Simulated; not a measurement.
# Ba2Ti2O6, r2SCAN +U: a self-consistent calculation at fixed positions

Program: an electronic-structure code (development build), plane waves with its own PAW datasets. The cell matches entry 9014645 of the Crystallography Open Database, at 1.020 times its volume per atom.

## Input

Lengths are in Å, energies in eV and positions fractional. Keys for the starting density, mixing and convergence are left out.

```yaml
crystal:
  lattice:
    - [-8.024512, 0.0, 0.0]
    - [0.0, -2.85594506, 2.86425045]
    - [0.0, 2.85594506, 2.86425045]
  atoms:
    - { symbol: Ba, position: [0.0, 0.0, 0.0] }
    - { symbol: Ba, position: [0.5, 0.0, 0.0] }
    - { symbol: Ti, position: [0.25, 0.5124, 0.5124] }
    - { symbol: Ti, position: [0.75, 0.5124, 0.5124] }
    - { symbol: O, position: [0.0, 0.4874, 0.4874] }
    - { symbol: O, position: [0.5, 0.4874, 0.4874] }
    - { symbol: O, position: [0.25, 0.99184, 0.50524] }
    - { symbol: O, position: [0.75, 0.99184, 0.50524] }
    - { symbol: O, position: [0.25, 0.50524, 0.99184] }
    - { symbol: O, position: [0.75, 0.50524, 0.99184] }
kpoints:
  mp_grid: { grid: [3, 5, 5], shift: [0.5, 0.5, 0.5] }
magnetization:
  spin_polarized: true
scf:
  occupations: { method: fermi_dirac }
hamiltonian:
  pseudopotentials: { kind: paw }
  xc: r2scan
  hubbard:
    projectors: all-electron-ortho-atomic
    sites: [{ species: Ti, l: d, u_eff: 2.28 }]
basis:
  ecutwfc: 500
```

## Result

- Free energy: -20363.6535 eV per cell, -2036.3653 eV per atom (its zero depends on the PAW datasets)
- Energy extrapolated to zero smearing: -20363.6535 eV per cell
- Valence electrons: 80
- k-points at the start of the run: 18
- Spin: collinear, with every site's spin moment under 0.01 μB

Electrons near each atom are the smooth valence density's integral over a sphere (radii in Å: Ba 1.40, Ti 1.40, O 0.95). The spheres may overlap, only waves up to 11 Å⁻¹ are summed, and the values aren't ionic charges.

| Atom | Electrons |
|---|---|
| Ba 1 | 7.43 |
| Ba 2 | 7.43 |
| Ti 3 | 11.51 |
| Ti 4 | 11.51 |
| O 5 | 5.74 |
| O 6 | 5.74 |
| O 7 | 5.74 |
| O 8 | 5.74 |
| O 9 | 5.74 |
| O 10 | 5.74 |

Long-wave Fourier components of the smooth valence density, as its integral over the cell times exp(-iG·r), in electrons:

| h k l | d, Å | Re | Im |
|---|---|---|---|
| 0 0 1 | 4.045 | -16.9 | 1.42 |
| 0 1 0 | 4.045 | -16.9 | 1.42 |
| 2 0 0 | 4.012 | -17.0 | 0.00 |
| 0 1 1 | 2.864 | 10.8 | -1.12 |
| 0 1 -1 | 2.856 | 11.1 | 0.00 |
| 2 0 1 | 2.849 | 10.9 | -2.53 |
| 2 0 -1 | 2.849 | 10.9 | 2.53 |
| 2 1 0 | 2.849 | 10.9 | -2.53 |
| 2 -1 0 | 2.849 | 10.9 | 2.53 |
| 2 1 1 | 2.331 | 14.6 | 3.25 |
| 2 -1 -1 | 2.331 | 14.6 | -3.25 |
| 2 1 -1 | 2.327 | 14.4 | 0.00 |
| 2 -1 1 | 2.327 | 14.4 | 0.00 |
| 0 0 2 | 2.022 | 29.9 | -0.25 |

This state isn't known to be the ground state.
